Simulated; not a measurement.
# Mg4Ge2O8, PBE: a self-consistent calculation at fixed positions

Program: an electronic-structure code (development build), plane waves with its own PAW datasets. The cell is a slab in vacuum. It was generated, and needn't be a real material.

## Input

Lengths are in Å, energies in eV and positions fractional. Keys for the starting density, mixing and convergence are left out.

```yaml
crystal:
  lattice:
    - [5.89651, 0.0, 0.0]
    - [3.107995, 5.162644, 0.0]
    - [0.0, 0.0, 20.70981683]
  atoms:
    - { symbol: Mg, position: [0.008679, 0.011348, 0.41557838] }
    - { symbol: Mg, position: [0.026342, 0.544073, 0.42109882] }
    - { symbol: Mg, position: [0.522599, 0.03729, 0.41043337] }
    - { symbol: Mg, position: [0.211403, 0.163489, 0.53425597] }
    - { symbol: Ge, position: [0.8381, 0.8842, 0.57444783] }
    - { symbol: Ge, position: [0.567952, 0.565504, 0.4978507] }
    - { symbol: O, position: [0.534446, 0.021743, 0.58687403] }
    - { symbol: O, position: [0.559101, 0.49733, 0.58956663] }
    - { symbol: O, position: [0.06406, 0.024211, 0.58475803] }
    - { symbol: O, position: [0.392559, 0.903431, 0.47133982] }
    - { symbol: O, position: [0.881658, 0.88831, 0.47201062] }
    - { symbol: O, position: [0.921051, 0.334905, 0.46800536] }
    - { symbol: O, position: [0.047041, 0.494821, 0.58309618] }
    - { symbol: O, position: [0.352221, 0.390882, 0.48727003] }
kpoints:
  mp_grid: { grid: [4, 4, 1], shift: [0.5, 0.5, 0.0] }
magnetization:
  spin_polarized: false
scf:
  occupations: { method: cold, width: 0.2451 }
  lower_state_search: "off"
hamiltonian:
  pseudopotentials: { kind: paw }
  xc: pbe
efield:
  axis: 3
  dipole_correction: true
  amplitude: 0.267
basis:
  ecutwfc: 420
```

## Result

- Free energy: -20818.0853 eV per cell, -1487.0061 eV per atom (its zero depends on the PAW datasets)
- Energy extrapolated to zero smearing: -20818.0997 eV per cell
- Valence electrons: 116
- k-points at the start of the run: 8
- Spin: not polarised

Electrons near each atom are the smooth valence density's integral over a sphere (radii in Å: Mg 1.40, Ge 1.40, O 0.95). The spheres may overlap, only waves up to 11 Å⁻¹ are summed, and the values aren't ionic charges.

| Atom | Electrons |
|---|---|
| Mg 1 | 9.77 |
| Mg 2 | 9.43 |
| Mg 3 | 9.35 |
| Mg 4 | 10.50 |
| Ge 5 | 14.23 |
| Ge 6 | 13.48 |
| O 7 | 5.85 |
| O 8 | 5.28 |
| O 9 | 5.54 |
| O 10 | 5.79 |
| O 11 | 5.73 |
| O 12 | 5.75 |
| O 13 | 5.42 |
| O 14 | 5.56 |

Long-wave Fourier components of the smooth valence density, as the integral over the cell of the density times exp(-iG·r), in electrons:

| h k l | d, Å | Re | Im |
|---|---|---|---|
| 0 0 1 | 20.710 | -105 | 1.83 |
| 0 0 2 | 10.355 | 77.1 | -3.04 |
| 0 0 3 | 6.903 | -40.5 | 2.79 |
| 1 1 0 | 5.188 | -9.43 | 1.37 |
| 0 0 4 | 5.178 | 6.05 | -0.58 |
| 0 1 0 | 5.163 | 12.7 | 1.52 |
| 1 0 0 | 5.052 | 7.09 | 3.76 |
| 1 1 1 | 5.033 | 7.09 | 1.48 |
| 1 1 -1 | 5.033 | 8.85 | -1.12 |
| 0 1 1 | 5.009 | -11.3 | -1.73 |
| 0 1 -1 | 5.009 | -8.94 | -0.72 |
| 1 0 1 | 4.908 | -7.96 | -4.36 |
| 1 0 -1 | 4.908 | -3.21 | -1.48 |
| 1 1 2 | 4.638 | -2.31 | -6.06 |

This state isn't known to be the ground state.
